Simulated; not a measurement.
# Ga4Br4Te4, a composed functional: a self-consistent calculation at fixed positions

Program: an electronic-structure code (development build), plane waves with its own PAW datasets. The cell is a known structure type with other elements put in, at an estimated volume, with no exact symmetry. It was generated, and needn't be a real material.

## Input

Lengths are in Å, energies in eV and positions fractional. Keys for the starting density, mixing and convergence are left out.

```yaml
crystal:
  lattice:
    - [6.09163167, 0.00348037, -0.12056283]
    - [0.00860309, 14.7324958, 0.21265113]
    - [-0.08409755, 0.06000566, 4.25119882]
  atoms:
    - { symbol: Ga, position: [0.0215, 0.315674, 0.015568] }
    - { symbol: Ga, position: [0.988506, 0.685447, 0.979991] }
    - { symbol: Ga, position: [0.530324, 0.189138, 0.490789] }
    - { symbol: Ga, position: [0.482107, 0.815981, 0.519082] }
    - { symbol: Br, position: [0.273509, 0.427761, 0.997196] }
    - { symbol: Br, position: [0.741374, 0.568708, 0.98181] }
    - { symbol: Br, position: [0.76084, 0.073728, 0.492728] }
    - { symbol: Br, position: [0.237751, 0.927748, 0.499102] }
    - { symbol: Te, position: [0.240148, 0.154174, 0.9843] }
    - { symbol: Te, position: [0.752581, 0.849349, 0.002937] }
    - { symbol: Te, position: [0.739519, 0.346411, 0.503316] }
    - { symbol: Te, position: [0.258942, 0.655641, 0.526983] }
kpoints:
  mp_grid: { grid: [3, 2, 4], shift: [0.0, 0.5, 0.5] }
magnetization:
  spin_polarized: false
scf:
  occupations: { method: fermi_dirac }
  lower_state_search: "off"
hamiltonian:
  pseudopotentials: { kind: paw }
  xc: { exchange: { b88: 0.11, slater: 0.89 }, correlation: lyp }
basis:
  ecutwfc: 420
```

## Result

- Free energy: -52584.4701 eV per cell, -4382.0392 eV per atom (its zero depends on the PAW datasets)
- Energy extrapolated to zero smearing: -52584.4700 eV per cell
- Valence electrons: 144
- k-points at the start of the run: 12
- Spin: not polarised

Electrons near each atom are the smooth valence density's integral over a sphere (radii in Å: Ga 1.40, Br 1.40, Te 1.40). The spheres may overlap, only waves up to 11 Å⁻¹ are summed, and the values aren't ionic charges.

| Atom | Electrons |
|---|---|
| Ga 1 | 12.05 |
| Ga 2 | 12.03 |
| Ga 3 | 12.12 |
| Ga 4 | 12.13 |
| Br 5 | 6.08 |
| Br 6 | 6.06 |
| Br 7 | 6.13 |
| Br 8 | 6.13 |
| Te 9 | 14.02 |
| Te 10 | 14.03 |
| Te 11 | 14.05 |
| Te 12 | 14.05 |

Long-wave Fourier components of the smooth valence density, as its integral over the cell times exp(-iG·r), in electrons:

| h k l | d, Å | Re | Im |
|---|---|---|---|
| 0 1 0 | 14.728 | 0.01 | -0.41 |
| 0 2 0 | 7.364 | -38.2 | 1.09 |
| 1 0 0 | 6.088 | -0.78 | 0.22 |
| 1 1 0 | 5.630 | -13.2 | 0.52 |
| 1 -1 0 | 5.622 | -15.9 | 0.61 |
| 0 3 0 | 4.909 | 0.03 | 1.01 |
| 1 2 0 | 4.697 | -27.2 | -0.77 |
| 1 -2 0 | 4.688 | 27.6 | 2.23 |
| 0 0 1 | 4.247 | 0.04 | 4.51 |
| 0 1 1 | 4.112 | -9.63 | -1.19 |
| 0 1 -1 | 4.050 | -0.79 | 1.30 |
| 1 3 0 | 3.825 | 34.2 | -2.28 |
| 1 -3 0 | 3.818 | 36.6 | -0.83 |
| 0 2 1 | 3.726 | 4.22 | -1.65 |

This state isn't known to be the ground state.
